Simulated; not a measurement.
# Mn2VGa, PBE: a self-consistent calculation at fixed positions

Program: an electronic-structure code (development build), plane waves with its own PAW datasets. The cell matches entry 1523348 of the Crystallography Open Database, at 1.022 times its volume per atom.

## Input

Lengths are in Å, energies in eV and positions fractional. Keys for the starting density, mixing and convergence are left out.

```yaml
crystal:
  lattice:
    - [0.0, 3.069561, 3.069561]
    - [3.069561, 0.0, 3.069561]
    - [3.069561, 3.069561, 0.0]
  atoms:
    - { symbol: Mn, position: [0.25, 0.25, 0.25] }
    - { symbol: Mn, position: [0.75, 0.75, 0.75] }
    - { symbol: V, position: [0.5, 0.5, 0.5] }
    - { symbol: Ga, position: [0.0, 0.0, 0.0] }
kpoints:
  mp_grid: { grid: [5, 5, 5], shift: [0.0, 0.0, 0.0] }
magnetization:
  spin_polarized: false
scf:
  occupations: { method: fermi_dirac }
  lower_state_search: "off"
hamiltonian:
  pseudopotentials: { kind: paw }
  xc: pbe
basis:
  ecutwfc: 420
```

## Result

- Free energy: -14492.9218 eV per cell, -3623.2304 eV per atom (its zero depends on the PAW datasets)
- Energy extrapolated to zero smearing: -14492.8267 eV per cell
- Valence electrons: 56
- k-points at the start of the run: 10
- Spin: not polarised

Electrons near each atom are the smooth valence density's integral over a sphere (radii in Å: Mn 1.40, V 1.40, Ga 1.40). The spheres may overlap, only waves up to 11 Å⁻¹ are summed, and the values aren't ionic charges.

| Atom | Electrons |
|---|---|
| Mn 1 | 14.53 |
| Mn 2 | 14.53 |
| V 3 | 12.07 |
| Ga 4 | 12.22 |

Long-wave Fourier components of the smooth valence density, as the integral over the cell of the density times exp(-iG·r), in electrons:

| h k l | d, Å | Re | Im |
|---|---|---|---|
| 0 0 1 | 3.544 | 0.61 | 0.00 |
| 0 1 0 | 3.544 | 0.61 | 0.00 |
| 1 0 0 | 3.544 | 0.61 | 0.00 |
| 1 1 1 | 3.544 | 0.61 | 0.00 |
| 0 1 1 | 3.070 | -3.47 | 0.00 |
| 1 0 1 | 3.070 | -3.47 | 0.00 |
| 1 1 0 | 3.070 | -3.47 | 0.00 |
| 0 1 -1 | 2.171 | 29.7 | 0.00 |
| 1 0 -1 | 2.171 | 29.7 | 0.00 |
| 1 1 2 | 2.171 | 29.7 | 0.00 |
| 1 2 1 | 2.171 | 29.7 | 0.00 |
| 1 -1 0 | 2.171 | 29.7 | 0.00 |
| 2 1 1 | 2.171 | 29.7 | 0.00 |
| 0 1 2 | 1.851 | 1.39 | 0.00 |

This state isn't known to be the ground state. Spin polarisation was switched off, and a magnetic state may lie much lower.
